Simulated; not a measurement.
# NiS2, PBE0: a self-consistent calculation at fixed positions

Program: an electronic-structure code (development build), plane waves with its own PAW datasets. The cell is a known structure type with other elements put in, at an estimated volume. It was generated, and needn't be a real material.

## Input

Lengths are in Å, energies in eV and positions fractional. Keys for the starting density, mixing and convergence are left out.

```yaml
crystal:
  lattice:
    - [3.304365, 0.0, 0.0]
    - [-1.652183, 2.861665, 0.0]
    - [0.0, 0.0, 5.212384]
  atoms:
    - { symbol: Ni, position: [0.0, 0.0, 0.5], spin: 2.0 }
    - { symbol: S, position: [0.6667, 0.3333, 0.2456], spin: 0.0 }
    - { symbol: S, position: [0.3333, 0.6667, 0.7544], spin: 0.0 }
kpoints:
  mp_grid: { grid: [6, 6, 4], shift: [0, 0, 0] }
magnetization:
  spin_polarized: true
scf:
  occupations: { method: fermi_dirac }
hamiltonian:
  pseudopotentials: { kind: paw }
  xc: pbe0
basis:
  ecutwfc: 420
```

## Result

- Free energy: -7643.6358 eV per cell, -2547.8786 eV per atom (its zero depends on the PAW datasets)
- Energy extrapolated to zero smearing: -7643.6321 eV per cell
- Valence electrons: 30
- k-points at the start of the run: 47
- Spin: collinear
- Total spin moment of the cell: about 0.0 μB

Electrons near each atom are the smooth valence density's integral over a sphere (radii in Å: Ni 1.38, S 1.32). The spheres may overlap, only waves up to 11 Å⁻¹ are summed, and the values aren't ionic charges. The spin moments are the program's own, from other spheres that don't overlap.

| Atom | Electrons | Spin moment, μB |
|---|---|---|
| Ni 1 | 17.92 | 0.70 |
| S 2 | 5.22 | -0.25 |
| S 3 | 5.22 | -0.25 |

Long-wave Fourier components of the smooth valence density, as the integral over the cell of the density times exp(-iG·r), in electrons:

| h k l | d, Å | Re | Im |
|---|---|---|---|
| 0 0 1 | 5.212 | -15.9 | 0.00 |
| 0 1 0 | 2.862 | 10.9 | 0.00 |
| 1 0 0 | 2.862 | 10.9 | 0.00 |
| 1 -1 0 | 2.862 | 10.9 | 0.00 |
| 0 0 2 | 2.606 | 8.72 | 0.00 |
| 1 0 1 | 2.509 | -9.27 | 0.00 |
| 1 0 -1 | 2.509 | -15.3 | 0.00 |
| 0 1 1 | 2.509 | -15.3 | 0.00 |
| 0 1 -1 | 2.509 | -9.27 | 0.00 |
| 1 -1 1 | 2.509 | -15.3 | 0.00 |
| 1 -1 -1 | 2.509 | -9.27 | 0.00 |
| 1 0 2 | 1.927 | 10.8 | 0.00 |
| 1 0 -2 | 1.927 | 10.7 | 0.00 |
| 0 1 2 | 1.927 | 10.7 | 0.00 |

This state isn't known to be the ground state.
